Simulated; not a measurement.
# Nb6Sn2, ωPBEh: a self-consistent calculation at fixed positions

Program: an electronic-structure code (development build), plane waves with its own PAW datasets. The cell is a known structure type with other elements put in, then strained and with its atoms displaced. It was generated, and needn't be a real material.

## Input

Lengths are in Å, energies in eV and positions fractional. Keys for the starting density, mixing and convergence are left out.

```yaml
crystal:
  lattice:
    - [5.263892, 0.070953, -0.057293]
    - [0.070953, 5.092723, 0.011493]
    - [-0.057293, 0.011493, 5.22777]
  atoms:
    - { symbol: Nb, position: [0.283448, 0.043556, 0.471712] }
    - { symbol: Nb, position: [0.561645, 0.746639, 0.012788] }
    - { symbol: Nb, position: [0.754864, 0.976501, 0.576659] }
    - { symbol: Nb, position: [0.481454, 0.234772, 0.981832] }
    - { symbol: Nb, position: [0.956784, 0.463837, 0.731978] }
    - { symbol: Nb, position: [0.949611, 0.524353, 0.22204] }
    - { symbol: Sn, position: [0.968417, 0.047904, 0.040758] }
    - { symbol: Sn, position: [0.510117, 0.424818, 0.50907] }
kpoints:
  mp_grid: { grid: [2, 2, 2], shift: [0, 0, 0] }
magnetization:
  spin_polarized: false
scf:
  occupations: { method: fermi_dirac, width: 0.0272 }
hamiltonian:
  pseudopotentials: { kind: paw }
  xc: wpbeh
basis:
  ecutwfc: 420
```

## Result

The hybrid ran on the mesh above. Its free energy and density were then corrected to a 4×4×4 mesh, by adding the change that a PBE run showed between the two meshes.

- Free energy: -39363.1692 eV per cell, -4920.3962 eV per atom (its zero depends on the PAW datasets)
- Valence electrons: 106
- k-points at the start of the run: 8
- Spin: not polarised

Electrons near each atom are the smooth valence density's integral over a sphere (radii in Å: Nb 1.40, Sn 1.40). The spheres may overlap, only waves up to 11 Å⁻¹ are summed, and the values aren't ionic charges.

| Atom | Electrons |
|---|---|
| Nb 1 | 11.73 |
| Nb 2 | 11.77 |
| Nb 3 | 11.74 |
| Nb 4 | 11.73 |
| Nb 5 | 11.69 |
| Nb 6 | 11.72 |
| Sn 7 | 12.89 |
| Sn 8 | 13.00 |

Long-wave Fourier components of the smooth valence density, as its integral over the cell times exp(-iG·r), in electrons:

| h k l | d, Å | Re | Im |
|---|---|---|---|
| 1 0 0 | 5.261 | -2.13 | 12.0 |
| 0 0 1 | 5.227 | 1.51 | 1.18 |
| 0 1 0 | 5.091 | 1.41 | -10.5 |
| 1 0 -1 | 3.749 | 8.98 | 7.03 |
| 1 1 0 | 3.710 | -7.03 | -1.32 |
| 1 0 1 | 3.668 | 0.53 | 1.62 |
| 0 1 1 | 3.656 | 5.53 | 3.04 |
| 0 1 -1 | 3.638 | -1.05 | 3.54 |
| 1 -1 0 | 3.610 | 6.34 | -5.22 |
| 1 1 -1 | 3.042 | 3.69 | -3.08 |
| 1 1 1 | 3.009 | -3.89 | -4.41 |
| 1 -1 -1 | 2.996 | 5.55 | 9.62 |
| 1 -1 1 | 2.945 | -3.50 | 5.65 |
| 2 0 0 | 2.631 | 22.1 | 8.28 |

This state isn't known to be the ground state.
